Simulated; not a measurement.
# Se4HgIn2, PBE0: a self-consistent calculation at fixed positions

Program: an electronic-structure code (development build), plane waves with its own PAW datasets. The cell is strained, with displaced atoms. It was generated, and needn't be a real material.

## Input

Lengths are in Å, energies in eV and positions fractional. Keys for the starting density, mixing and convergence are left out.

```yaml
crystal:
  lattice:
    - [-0.076923, 5.514623, -0.050651]
    - [5.640512, -0.076923, -0.023482]
    - [2.805831, 2.770696, -5.969716]
  atoms:
    - { symbol: Se, position: [0.371375, 0.430987, 0.718534] }
    - { symbol: Se, position: [0.586993, 0.088774, 0.294636] }
    - { symbol: Se, position: [0.951364, 0.879734, 0.682834] }
    - { symbol: Se, position: [0.136262, 0.636404, 0.268485] }
    - { symbol: Hg, position: [0.992129, 0.966649, 0.016219] }
    - { symbol: In, position: [0.744546, 0.259297, 0.50135] }
    - { symbol: In, position: [0.490115, 0.477879, 0.007475] }
kpoints:
  mp_grid: { grid: [2, 2, 2], shift: [0, 0, 0] }
magnetization:
  spin_polarized: false
scf:
  occupations: { method: fermi_dirac }
hamiltonian:
  pseudopotentials: { kind: paw }
  xc: pbe0
basis:
  ecutwfc: 420
```

## Result

The hybrid ran on the mesh above. Its free energy and density were then corrected to a 4×4×3 mesh, by adding the change that a PBE run showed between the two meshes.

- Free energy: -46900.7125 eV per cell, -6700.1018 eV per atom (its zero depends on the PAW datasets)
- Valence electrons: 110
- k-points at the start of the run: 8
- Spin: not polarised

Electrons near each atom are the smooth valence density's integral over a sphere (radii in Å: Se 1.40, Hg 1.40, In 1.40). The spheres may overlap, only waves up to 11 Å⁻¹ are summed, and the values aren't ionic charges.

| Atom | Electrons |
|---|---|
| Se 1 | 15.09 |
| Se 2 | 15.13 |
| Se 3 | 14.98 |
| Se 4 | 15.21 |
| Hg 5 | 18.64 |
| In 6 | 11.65 |
| In 7 | 11.47 |

Long-wave Fourier components of the smooth valence density, as the integral over the cell of the density times exp(-iG·r), in electrons:

| h k l | d, Å | Re | Im |
|---|---|---|---|
| 0 0 1 | 5.932 | 3.00 | -3.02 |
| 0 1 1 | 5.110 | 3.50 | 3.83 |
| 0 1 0 | 5.076 | 5.68 | -1.47 |
| 1 0 1 | 5.034 | 7.80 | -6.81 |
| 1 0 0 | 4.965 | 6.85 | 1.41 |
| 1 -1 0 | 3.998 | 12.7 | -4.98 |
| 1 1 1 | 3.888 | 14.0 | 5.86 |
| 1 -1 1 | 3.326 | 27.8 | 40.4 |
| 1 -1 -1 | 3.304 | 27.5 | -41.7 |
| 1 1 2 | 3.280 | 28.7 | -43.4 |
| 0 1 2 | 3.251 | 13.1 | -11.0 |
| 1 0 2 | 3.241 | 4.29 | 6.26 |
| 0 1 -1 | 3.225 | 1.65 | 13.3 |
| 1 1 0 | 3.224 | 34.3 | 47.0 |

This state isn't known to be the ground state.
